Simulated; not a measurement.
# Ga4Cl4Te4, revPBE: a self-consistent calculation at fixed positions

Program: an electronic-structure code (development build), plane waves with its own PAW datasets. The cell is disordered. It was generated, and needn't be a real material.

## Input

Lengths are in Å, energies in eV and positions fractional. Keys for the starting density, mixing and convergence are left out.

```yaml
crystal:
  lattice:
    - [7.165615, 0.317727, -1.515293]
    - [0.523496, 6.476112, 0.022269]
    - [-0.226354, -0.297929, 8.623525]
  atoms:
    - { symbol: Ga, position: [0.219413, 0.222036, 0.509663] }
    - { symbol: Ga, position: [0.803857, 0.061418, 0.723445] }
    - { symbol: Ga, position: [0.812804, 0.512237, 0.025098] }
    - { symbol: Ga, position: [0.34794, 0.791923, 0.700594] }
    - { symbol: Cl, position: [0.551384, 0.468459, 0.515552] }
    - { symbol: Cl, position: [0.545291, 0.342959, 0.192123] }
    - { symbol: Cl, position: [0.695108, 0.978039, 0.03951] }
    - { symbol: Cl, position: [0.172042, 0.205462, 0.087033] }
    - { symbol: Te, position: [0.238521, 0.714704, 0.045667] }
    - { symbol: Te, position: [0.961958, 0.553344, 0.69549] }
    - { symbol: Te, position: [0.014023, 0.776184, 0.354046] }
    - { symbol: Te, position: [0.546072, 0.917447, 0.367619] }
kpoints:
  mp_grid: { grid: [3, 3, 2], shift: [0.0, 0.5, 0.0] }
magnetization:
  spin_polarized: false
scf:
  occupations: { method: fermi_dirac, width: 0.018 }
  lower_state_search: "off"
hamiltonian:
  pseudopotentials: { kind: paw }
  xc: revpbe
basis:
  ecutwfc: 420
```

## Result

- Free energy: -47421.2235 eV per cell, -3951.7686 eV per atom (its zero depends on the PAW datasets)
- Energy extrapolated to zero smearing: -47421.2196 eV per cell
- Valence electrons: 144
- k-points at the start of the run: 10
- Spin: not polarised

Electrons near each atom are the smooth valence density's integral over a sphere (radii in Å: Ga 1.40, Cl 1.28, Te 1.40). The spheres may overlap, only waves up to 11 Å⁻¹ are summed, and the values aren't ionic charges.

| Atom | Electrons |
|---|---|
| Ga 1 | 11.48 |
| Ga 2 | 11.44 |
| Ga 3 | 11.44 |
| Ga 4 | 11.48 |
| Cl 5 | 6.11 |
| Cl 6 | 6.07 |
| Cl 7 | 6.12 |
| Cl 8 | 6.09 |
| Te 9 | 13.75 |
| Te 10 | 13.88 |
| Te 11 | 13.83 |
| Te 12 | 13.77 |

Long-wave Fourier components of the smooth valence density, as its integral over the cell times exp(-iG·r), in electrons:

| h k l | d, Å | Re | Im |
|---|---|---|---|
| 0 0 1 | 8.393 | -7.83 | -0.87 |
| 1 0 0 | 7.079 | 8.28 | -3.06 |
| 0 1 0 | 6.449 | 0.82 | 23.7 |
| 1 0 -1 | 6.159 | 9.01 | -5.39 |
| 0 1 -1 | 5.126 | -14.0 | 9.02 |
| 0 1 1 | 5.102 | -9.55 | -2.56 |
| 1 1 0 | 5.072 | -7.70 | 4.41 |
| 1 0 1 | 4.883 | 0.32 | 17.4 |
| 1 1 -1 | 4.709 | 5.62 | -7.94 |
| 1 -1 0 | 4.512 | -22.9 | -5.20 |
| 1 -1 -1 | 4.237 | 0.25 | 11.7 |
| 0 0 2 | 4.196 | 6.51 | -15.8 |
| 1 1 1 | 4.047 | 21.1 | 1.00 |
| 1 0 -2 | 4.044 | 2.94 | -8.77 |

This state isn't known to be the ground state.
